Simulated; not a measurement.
# Ir2O4, PBE +U: a self-consistent calculation at fixed positions

Program: an electronic-structure code (development build), plane waves with its own PAW datasets. The cell is a known structure type with other elements put in, at an estimated volume. It was generated, and needn't be a real material.

## Input

Lengths are in Å, energies in eV and positions fractional. Keys for the starting density, mixing and convergence are left out.

```yaml
crystal:
  lattice:
    - [4.57479684, 0.0, 0.0]
    - [0.0, 4.57479684, 0.0]
    - [0.0, 0.0, 3.00725038]
  atoms:
    - { symbol: Ir, position: [0.0, 0.0, 0.0], spin: 5.0 }
    - { symbol: Ir, position: [0.5, 0.5, 0.5], spin: 5.0 }
    - { symbol: O, position: [0.304, 0.304, 0.0] }
    - { symbol: O, position: [0.696, 0.696, 0.0] }
    - { symbol: O, position: [0.804, 0.196, 0.5] }
    - { symbol: O, position: [0.196, 0.804, 0.5] }
kpoints:
  mp_grid: { grid: [4, 4, 6], shift: [0.0, 0.0, 0.5] }
magnetization:
  spin_polarized: true
scf:
  occupations: { method: fermi_dirac, width: 0.045 }
hamiltonian:
  pseudopotentials: { kind: paw }
  xc: pbe
  hubbard:
    projectors: all-electron-ortho-atomic
    sites: [{ species: Ir, l: d, u_eff: 3.21 }]
basis:
  ecutwfc: 420
```

## Result

- Free energy: -26130.1011 eV per cell, -4355.0169 eV per atom (its zero depends on the PAW datasets)
- Energy extrapolated to zero smearing: -26130.0910 eV per cell
- Valence electrons: 58
- k-points at the start of the run: 18
- Spin: collinear
- Total spin moment of the cell: about 0.3 μB

Electrons near each atom are the smooth valence density's integral over a sphere (radii in Å: Ir 1.40, O 0.95). The spheres may overlap, only waves up to 11 Å⁻¹ are summed, and the values aren't ionic charges. The spin moments are the program's own, from other spheres that don't overlap.

| Atom | Electrons | Spin moment, μB |
|---|---|---|
| Ir 1 | 16.75 | 0.06 |
| Ir 2 | 16.75 | 0.06 |
| O 3 | 5.80 | 0.03 |
| O 4 | 5.80 | 0.03 |
| O 5 | 5.80 | 0.03 |
| O 6 | 5.80 | 0.03 |

Long-wave Fourier components of the smooth valence density, as its integral over the cell times exp(-iG·r), in electrons:

| h k l | d, Å | Re | Im |
|---|---|---|---|
| 1 1 0 | 3.235 | 22.9 | 0.00 |
| 1 -1 0 | 3.235 | 22.9 | 0.00 |
| 0 1 1 | 2.513 | 11.0 | 0.00 |
| 0 1 -1 | 2.513 | 11.0 | 0.00 |
| 1 0 1 | 2.513 | 11.0 | 0.00 |
| 1 0 -1 | 2.513 | 11.0 | 0.00 |
| 0 2 0 | 2.287 | 3.39 | 0.00 |
| 2 0 0 | 2.287 | 3.39 | 0.00 |
| 1 1 1 | 2.203 | -11.9 | 0.00 |
| 1 1 -1 | 2.203 | -11.9 | 0.00 |
| 1 -1 1 | 2.203 | 11.9 | 0.00 |
| 1 -1 -1 | 2.203 | 11.9 | 0.00 |
| 1 2 0 | 2.046 | 7.36 | 0.00 |
| 1 -2 0 | 2.046 | -7.36 | 0.00 |

This state isn't known to be the ground state.
